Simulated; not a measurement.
# Ag2Bi2, r2SCAN: a self-consistent calculation at fixed positions

Program: an electronic-structure code (development build), plane waves with its own PAW datasets. The cell is a known structure type with other elements put in, then strained and with its atoms displaced. It was generated, and needn't be a real material.

## Input

Lengths are in Å, energies in eV and positions fractional. Keys for the starting density, mixing and convergence are left out.

```yaml
crystal:
  lattice:
    - [4.669954, 0.08098, -0.006714]
    - [0.08098, 4.74013, 0.004849]
    - [-0.006552, 0.004732, 4.57802]
  atoms:
    - { symbol: Ag, position: [0.029109, 0.953154, 0.995729] }
    - { symbol: Ag, position: [0.498571, 0.434082, 0.002722] }
    - { symbol: Bi, position: [0.018453, 0.505129, 0.363742] }
    - { symbol: Bi, position: [0.466586, 0.991734, 0.641814] }
kpoints:
  mp_grid: { grid: [4, 4, 4], shift: [0.5, 0.5, 0.5] }
magnetization:
  spin_polarized: false
scf:
  occupations: { method: cold, width: 0.0474 }
  lower_state_search: "off"
hamiltonian:
  pseudopotentials: { kind: paw }
  xc: r2scan
basis:
  ecutwfc: 500
```

## Result

- Free energy: -40028.3530 eV per cell, -10007.0883 eV per atom (its zero depends on the PAW datasets)
- Energy extrapolated to zero smearing: -40028.3532 eV per cell
- Valence electrons: 68
- k-points at the start of the run: 32
- Spin: not polarised

Electrons near each atom are the smooth valence density's integral over a sphere (radii in Å: Ag 1.40, Bi 1.40). The spheres may overlap, only waves up to 11 Å⁻¹ are summed, and the values aren't ionic charges.

| Atom | Electrons |
|---|---|
| Ag 1 | 18.12 |
| Ag 2 | 18.09 |
| Bi 3 | 12.84 |
| Bi 4 | 12.87 |

Long-wave Fourier components of the smooth valence density, as its integral over the cell times exp(-iG·r), in electrons:

| h k l | d, Å | Re | Im |
|---|---|---|---|
| 0 1 0 | 4.738 | 0.65 | -0.84 |
| 1 0 0 | 4.668 | -0.10 | -6.64 |
| 0 0 1 | 4.578 | 17.3 | 0.40 |
| 1 1 0 | 3.384 | 8.68 | 6.16 |
| 0 1 1 | 3.296 | 0.47 | 11.8 |
| 0 1 -1 | 3.289 | 1.11 | -15.7 |
| 1 0 -1 | 3.273 | -1.25 | 11.5 |
| 1 -1 0 | 3.269 | 7.08 | -12.1 |
| 1 0 1 | 3.264 | 0.17 | -13.1 |
| 1 1 -1 | 2.722 | 28.9 | 6.49 |
| 1 1 1 | 2.720 | 33.3 | 6.70 |
| 1 -1 -1 | 2.665 | 28.1 | -9.55 |
| 1 -1 1 | 2.656 | 30.7 | -9.55 |
| 0 2 0 | 2.369 | 27.0 | 13.5 |

This state isn't known to be the ground state.
